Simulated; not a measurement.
# KZn4P3, HSE06: a self-consistent calculation at fixed positions

Program: an electronic-structure code (development build), plane waves with its own PAW datasets. The cell is strained, with displaced atoms. It was generated, and needn't be a real material.

## Input

Lengths are in Å, energies in eV and positions fractional. Keys for the starting density, mixing and convergence are left out.

```yaml
crystal:
  lattice:
    - [4.006853, 0.075535, -0.055981]
    - [-1.938011, 3.472021, -0.047297]
    - [-0.201293, -2.584724, 11.500148]
  atoms:
    - { symbol: K, position: [0.462925, 0.96256, 0.496632] }
    - { symbol: Zn, position: [0.311238, 0.598686, 0.907335] }
    - { symbol: Zn, position: [0.677798, 0.358428, 0.092881] }
    - { symbol: Zn, position: [0.059689, 0.180444, 0.267247] }
    - { symbol: Zn, position: [0.902046, 0.792448, 0.732608] }
    - { symbol: P, position: [0.282303, 0.496825, 0.704111] }
    - { symbol: P, position: [0.762798, 0.53897, 0.296017] }
    - { symbol: P, position: [0.977766, 0.988841, 0.989383] }
kpoints:
  mp_grid: { grid: [3, 3, 1], shift: [0, 0, 0] }
magnetization:
  spin_polarized: false
scf:
  occupations: { method: methfessel_paxton, width: 0.0166 }
hamiltonian:
  pseudopotentials: { kind: paw }
  xc: hse06
basis:
  ecutwfc: 420
```

## Result

The hybrid ran on the mesh above. Its free energy and density were then corrected to a 5×5×2 mesh, by adding the change that a PBE run showed between the two meshes.

- Free energy: -17085.5667 eV per cell, -2135.6958 eV per atom (its zero depends on the PAW datasets)
- Valence electrons: 72
- k-points at the start of the run: 5
- Spin: not polarised

Electrons near each atom are the smooth valence density's integral over a sphere (radii in Å: K 1.40, Zn 1.40, P 1.39). The spheres may overlap, only waves up to 11 Å⁻¹ are summed, and the values aren't ionic charges.

| Atom | Electrons |
|---|---|
| K 1 | 7.87 |
| Zn 2 | 11.31 |
| Zn 3 | 11.21 |
| Zn 4 | 11.41 |
| Zn 5 | 11.46 |
| P 6 | 4.78 |
| P 7 | 4.73 |
| P 8 | 4.59 |

Long-wave Fourier components of the smooth valence density, as the integral over the cell of the density times exp(-iG·r), in electrons:

| h k l | d, Å | Re | Im |
|---|---|---|---|
| 0 0 1 | 11.439 | 10.4 | 0.14 |
| 0 0 2 | 5.720 | -7.89 | 0.78 |
| 0 0 3 | 3.813 | 3.72 | 0.17 |
| 0 1 -1 | 3.502 | 9.64 | -0.50 |
| 1 0 0 | 3.498 | 5.03 | 0.69 |
| 1 0 -1 | 3.491 | -5.06 | 2.34 |
| 1 -1 0 | 3.407 | 5.14 | 1.25 |
| 0 1 0 | 3.407 | -3.64 | 0.76 |
| 1 -1 1 | 3.356 | -0.60 | 2.37 |
| 0 1 -2 | 3.294 | 8.08 | 0.48 |
| 1 0 1 | 3.217 | 4.34 | 0.08 |
| 1 0 -2 | 3.200 | -34.6 | -3.94 |
| 1 -1 -1 | 3.182 | 2.46 | -1.09 |
| 0 1 1 | 3.070 | -34.7 | -4.88 |

This state isn't known to be the ground state.
